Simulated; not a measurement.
# Pb2Tl2Cl2Na4, r2SCAN with spin-orbit coupling: a self-consistent calculation at fixed positions

Program: an electronic-structure code (development build), plane waves with its own PAW datasets. The cell is a known structure type with other elements put in, at an estimated volume. It was generated, and needn't be a real material.

## Input

Lengths are in Å, energies in eV and positions fractional. Keys for the starting density, mixing and convergence are left out.

```yaml
crystal:
  lattice:
    - [-5.976198, 0.0, 0.0]
    - [0.0, -5.920971, 0.0]
    - [2.988099, 0.0, 6.598032]
  atoms:
    - { symbol: Pb, position: [0.385, 0.75, 0.77] }
    - { symbol: Pb, position: [0.615, 0.25, 0.23] }
    - { symbol: Tl, position: [0.09, 0.75, 0.18] }
    - { symbol: Tl, position: [0.91, 0.25, 0.82] }
    - { symbol: Cl, position: [0.75, 0.75, 0.5] }
    - { symbol: Cl, position: [0.25, 0.25, 0.5] }
    - { symbol: Na, position: [0.75, 0.0, 0.0] }
    - { symbol: Na, position: [0.25, 0.5, 0.0] }
    - { symbol: Na, position: [0.25, 0.0, 0.0] }
    - { symbol: Na, position: [0.75, 0.5, 0.0] }
kpoints:
  mp_grid: { grid: [4, 3, 3], shift: [0.0, 0.0, 0.0] }
magnetization:
  noncollinear: true
  spin_orbit: true
scf:
  occupations: { method: fermi_dirac }
hamiltonian:
  pseudopotentials: { kind: paw_fr }
  xc: r2scan
basis:
  ecutwfc: 500
```

## Result

- Free energy: -54739.1866 eV per cell, -5473.9187 eV per atom (its zero depends on the PAW datasets)
- Energy extrapolated to zero smearing: -54739.1423 eV per cell
- Valence electrons: 104
- k-points at the start of the run: 14
- Spin: spinor wavefunctions, with every site's spin moment under 0.01 μB

Electrons near each atom are the smooth valence density's integral over a sphere (radii in Å: Pb 1.40, Tl 1.40, Cl 1.28, Na 1.40). The spheres may overlap, only waves up to 11 Å⁻¹ are summed, and the values aren't ionic charges.

| Atom | Electrons |
|---|---|
| Pb 1 | 12.17 |
| Pb 2 | 12.17 |
| Tl 3 | 11.49 |
| Tl 4 | 11.49 |
| Cl 5 | 6.12 |
| Cl 6 | 6.12 |
| Na 7 | 8.97 |
| Na 8 | 8.97 |
| Na 9 | 8.97 |
| Na 10 | 8.97 |

Long-wave Fourier components of the smooth valence density, as its integral over the cell times exp(-iG·r), in electrons:

| h k l | d, Å | Re | Im |
|---|---|---|---|
| 0 0 1 | 6.598 | 33.0 | 0.00 |
| 1 0 0 | 5.444 | 0.72 | 0.00 |
| 1 0 -1 | 5.444 | 0.72 | 0.00 |
| 0 1 1 | 4.407 | -3.18 | 0.00 |
| 0 1 -1 | 4.407 | 3.18 | 0.00 |
| 1 1 0 | 4.008 | 12.4 | 0.00 |
| 1 1 -1 | 4.008 | -12.4 | 0.00 |
| 1 -1 0 | 4.008 | -12.4 | 0.00 |
| 1 -1 -1 | 4.008 | 12.4 | 0.00 |
| 1 0 1 | 3.543 | 7.82 | 0.00 |
| 1 0 -2 | 3.543 | 7.82 | 0.00 |
| 0 0 2 | 3.299 | 10.3 | 0.00 |
| 1 1 1 | 3.040 | 33.7 | 0.00 |
| 1 1 -2 | 3.040 | -33.7 | 0.00 |

This state isn't known to be the ground state.
